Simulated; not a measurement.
# GeCu2Ti4Cd, a composed functional: a self-consistent calculation at fixed positions

Program: an electronic-structure code (development build), plane waves with its own PAW datasets. The cell is a known structure type with other elements put in, at an estimated volume. It was generated, and needn't be a real material.

## Input

Lengths are in Å, energies in eV and positions fractional. Keys for the starting density, mixing and convergence are left out.

```yaml
crystal:
  lattice:
    - [0.0, 5.269317, 0.0]
    - [5.269317, 0.0, 0.0]
    - [2.634658, 2.634658, -5.066224]
  atoms:
    - { symbol: Ge, position: [0.5, 0.5, 0.0] }
    - { symbol: Cu, position: [0.25, 0.75, 0.5] }
    - { symbol: Cu, position: [0.75, 0.25, 0.5] }
    - { symbol: Ti, position: [0.4042, 0.4042, 0.7326] }
    - { symbol: Ti, position: [0.5958, 0.1368, 0.2674] }
    - { symbol: Ti, position: [0.8632, 0.8632, 0.7326] }
    - { symbol: Ti, position: [0.1368, 0.5958, 0.2674] }
    - { symbol: Cd, position: [0.0, 0.0, 0.0] }
kpoints:
  mp_grid: { grid: [2, 2, 2], shift: [0, 0, 0] }
magnetization:
  spin_polarized: false
scf:
  occupations: { method: methfessel_paxton, width: 0.0103 }
hamiltonian:
  pseudopotentials: { kind: paw }
  xc: { preset: r2scan0, exx: 0.313 }
basis:
  ecutwfc: 500
```

## Result

The hybrid ran on the mesh above. Its free energy and density were then corrected to a 4×4×4 mesh, by adding the change that an r2SCAN run showed between the two meshes.

- Free energy: -35822.5205 eV per cell, -4477.8151 eV per atom (its zero depends on the PAW datasets)
- Valence electrons: 120
- k-points at the start of the run: 4
- Spin: not polarised

Electrons near each atom are the smooth valence density's integral over a sphere (radii in Å: Ge 1.40, Cu 1.40, Ti 1.40, Cd 1.40). The spheres may overlap, only waves up to 11 Å⁻¹ are summed, and the values aren't ionic charges.

| Atom | Electrons |
|---|---|
| Ge 1 | 14.15 |
| Cu 2 | 19.31 |
| Cu 3 | 19.31 |
| Ti 4 | 11.28 |
| Ti 5 | 11.28 |
| Ti 6 | 11.28 |
| Ti 7 | 11.28 |
| Cd 8 | 19.32 |

Long-wave Fourier components of the smooth valence density, as its integral over the cell times exp(-iG·r), in electrons:

| h k l | d, Å | Re | Im |
|---|---|---|---|
| 0 0 1 | 5.066 | -9.36 | 0.00 |
| 0 1 0 | 4.675 | 1.54 | 0.00 |
| 1 0 0 | 4.675 | 1.54 | 0.00 |
| 0 1 1 | 4.675 | 1.54 | 0.00 |
| 1 0 1 | 4.675 | 1.54 | 0.00 |
| 1 1 1 | 3.726 | -4.98 | 0.00 |
| 1 -1 0 | 3.726 | -4.98 | 0.00 |
| 1 1 0 | 3.002 | 52.4 | 28.1 |
| 1 1 2 | 3.002 | 52.4 | -28.1 |
| 1 -1 1 | 3.002 | 52.4 | 28.1 |
| 1 -1 -1 | 3.002 | 52.4 | -28.1 |
| 0 1 2 | 2.844 | 6.30 | 0.00 |
| 0 1 -1 | 2.844 | 6.30 | 0.00 |
| 1 0 2 | 2.844 | 6.30 | 0.00 |

This state isn't known to be the ground state.
